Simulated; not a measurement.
# PGe, a composed functional: a self-consistent calculation at fixed positions

Program: an electronic-structure code (development build), plane waves with its own PAW datasets. The cell is strained, with displaced atoms. It was generated, and needn't be a real material.

## Input

Lengths are in Å, energies in eV and positions fractional. Keys for the starting density, mixing and convergence are left out.

```yaml
crystal:
  lattice:
    - [-0.109954, 3.616827, -0.064746]
    - [3.396549, -0.109954, -0.065954]
    - [1.695228, 1.804416, -2.985475]
  atoms:
    - { symbol: P, position: [0.428104, 0.406993, 0.162133] }
    - { symbol: Ge, position: [0.018608, 0.01446, 0.979787] }
kpoints:
  mp_grid: { grid: [4, 4, 4], shift: [0, 0, 0] }
magnetization:
  spin_polarized: false
scf:
  occupations: { method: fermi_dirac }
hamiltonian:
  pseudopotentials: { kind: paw }
  xc: { exchange: pbe, correlation: pbe, exx: { coeff: 0.207 } }
basis:
  ecutwfc: 420
```

## Result

The hybrid ran on the mesh above. Its free energy and density were then corrected to a 6×6×6 mesh, by adding the change that a PBE run showed between the two meshes.

- Free energy: -5051.6284 eV per cell, -2525.8142 eV per atom (its zero depends on the PAW datasets)
- Valence electrons: 19
- k-points at the start of the run: 36
- Spin: not polarised

Electrons near each atom are the smooth valence density's integral over a sphere (radii in Å: P 1.39, Ge 1.40). The spheres may overlap, only waves up to 11 Å⁻¹ are summed, and the values aren't ionic charges.

| Atom | Electrons |
|---|---|
| P 1 | 4.64 |
| Ge 2 | 12.98 |

Long-wave Fourier components of the smooth valence density, as its integral over the cell times exp(-iG·r), in electrons:

| h k l | d, Å | Re | Im |
|---|---|---|---|
| 1 0 1 | 3.122 | 8.20 | 1.15 |
| 1 0 0 | 3.020 | 7.97 | -1.91 |
| 0 1 1 | 2.982 | 8.01 | 1.09 |
| 0 0 1 | 2.917 | 10.3 | -0.26 |
| 0 1 0 | 2.883 | 8.05 | -1.72 |
| 1 -1 0 | 2.554 | 9.82 | -0.38 |
| 1 1 1 | 2.396 | 9.23 | -0.66 |
| 1 -1 -1 | 1.924 | 7.11 | -0.93 |
| 1 -1 1 | 1.919 | 7.09 | 0.55 |
| 1 1 2 | 1.901 | 7.03 | 0.19 |
| 1 1 0 | 1.806 | 6.54 | -1.35 |
| 2 0 1 | 1.805 | 6.66 | -0.72 |
| 1 0 2 | 1.739 | 6.38 | 0.81 |
| 0 1 2 | 1.716 | 6.28 | 0.93 |

This state isn't known to be the ground state.
